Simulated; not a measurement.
# Te8Np6, r2SCAN: a self-consistent calculation at fixed positions

Program: an electronic-structure code (development build), plane waves with its own PAW datasets. The cell matches entry 1538881 of the Crystallography Open Database, at 1.021 times its volume per atom.

## Input

Lengths are in Å, energies in eV and positions fractional. Keys for the starting density, mixing and convergence are left out.

```yaml
crystal:
  lattice:
    - [-4.73504323, 4.73504323, 4.73504323]
    - [4.73504323, -4.73504323, 4.73504323]
    - [4.73504323, 4.73504323, -4.73504323]
  atoms:
    - { symbol: Te, position: [0.166, 0.166, 0.166] }
    - { symbol: Te, position: [0.834, 0.5, 0.0] }
    - { symbol: Te, position: [0.5, 0.0, 0.334] }
    - { symbol: Te, position: [0.0, 0.834, 0.5] }
    - { symbol: Te, position: [0.334, 0.5, 0.0] }
    - { symbol: Te, position: [0.666, 0.666, 0.666] }
    - { symbol: Te, position: [0.0, 0.334, 0.5] }
    - { symbol: Te, position: [0.5, 0.0, 0.834] }
    - { symbol: Np, position: [0.25, 0.625, 0.375] }
    - { symbol: Np, position: [0.375, 0.25, 0.625] }
    - { symbol: Np, position: [0.75, 0.875, 0.125] }
    - { symbol: Np, position: [0.125, 0.75, 0.875] }
    - { symbol: Np, position: [0.625, 0.375, 0.25] }
    - { symbol: Np, position: [0.875, 0.125, 0.75] }
kpoints:
  mp_grid: { grid: [3, 3, 3], shift: [0.0, 0.0, 0.0] }
magnetization:
  spin_polarized: false
scf:
  occupations: { method: fermi_dirac, width: 0.017 }
  lower_state_search: standard
hamiltonian:
  pseudopotentials: { kind: paw }
  xc: r2scan
basis:
  ecutwfc: 500
```

## Result

- Free energy: -143392.9273 eV per cell, -10242.3520 eV per atom (its zero depends on the PAW datasets)
- Energy extrapolated to zero smearing: -143392.9053 eV per cell
- Valence electrons: 218
- k-points at the start of the run: 14 (the crystal's symmetry wasn't imposed)
- Spin: not polarised

Electrons near each atom are the smooth valence density's integral over a sphere (radii in Å: Te 1.40, Np 1.40). The spheres may overlap, only waves up to 11 Å⁻¹ are summed, and the values aren't ionic charges.

| Atom | Electrons |
|---|---|
| Te 1 | 14.24 |
| Te 2 | 14.24 |
| Te 3 | 14.24 |
| Te 4 | 14.23 |
| Te 5 | 14.24 |
| Te 6 | 14.24 |
| Te 7 | 14.23 |
| Te 8 | 14.24 |
| Np 9 | 11.99 |
| Np 10 | 11.99 |
| Np 11 | 11.99 |
| Np 12 | 11.99 |
| Np 13 | 11.99 |
| Np 14 | 11.99 |

Long-wave Fourier components of the smooth valence density, as the integral over the cell of the density times exp(-iG·r), in electrons:

| h k l | d, Å | Re | Im |
|---|---|---|---|
| 0 1 1 | 3.866 | -16.4 | 4.86 |
| 0 1 -2 | 3.866 | -16.4 | 4.86 |
| 0 2 -1 | 3.866 | 16.5 | 4.90 |
| 1 0 1 | 3.866 | -16.4 | 5.00 |
| 1 0 -2 | 3.866 | 16.4 | -5.00 |
| 1 1 0 | 3.866 | -16.4 | 4.86 |
| 1 1 -2 | 3.866 | 16.4 | -4.86 |
| 1 -2 0 | 3.866 | -16.5 | 4.90 |
| 1 -2 1 | 3.866 | 16.5 | -4.90 |
| 2 0 -1 | 3.866 | -16.4 | -5.00 |
| 2 -1 0 | 3.866 | 16.4 | 4.86 |
| 2 -1 -1 | 3.866 | 16.4 | 4.86 |
| 0 0 2 | 3.348 | 5.93 | 0.00 |
| 0 2 0 | 3.348 | 5.91 | -0.04 |

This state isn't known to be the ground state.
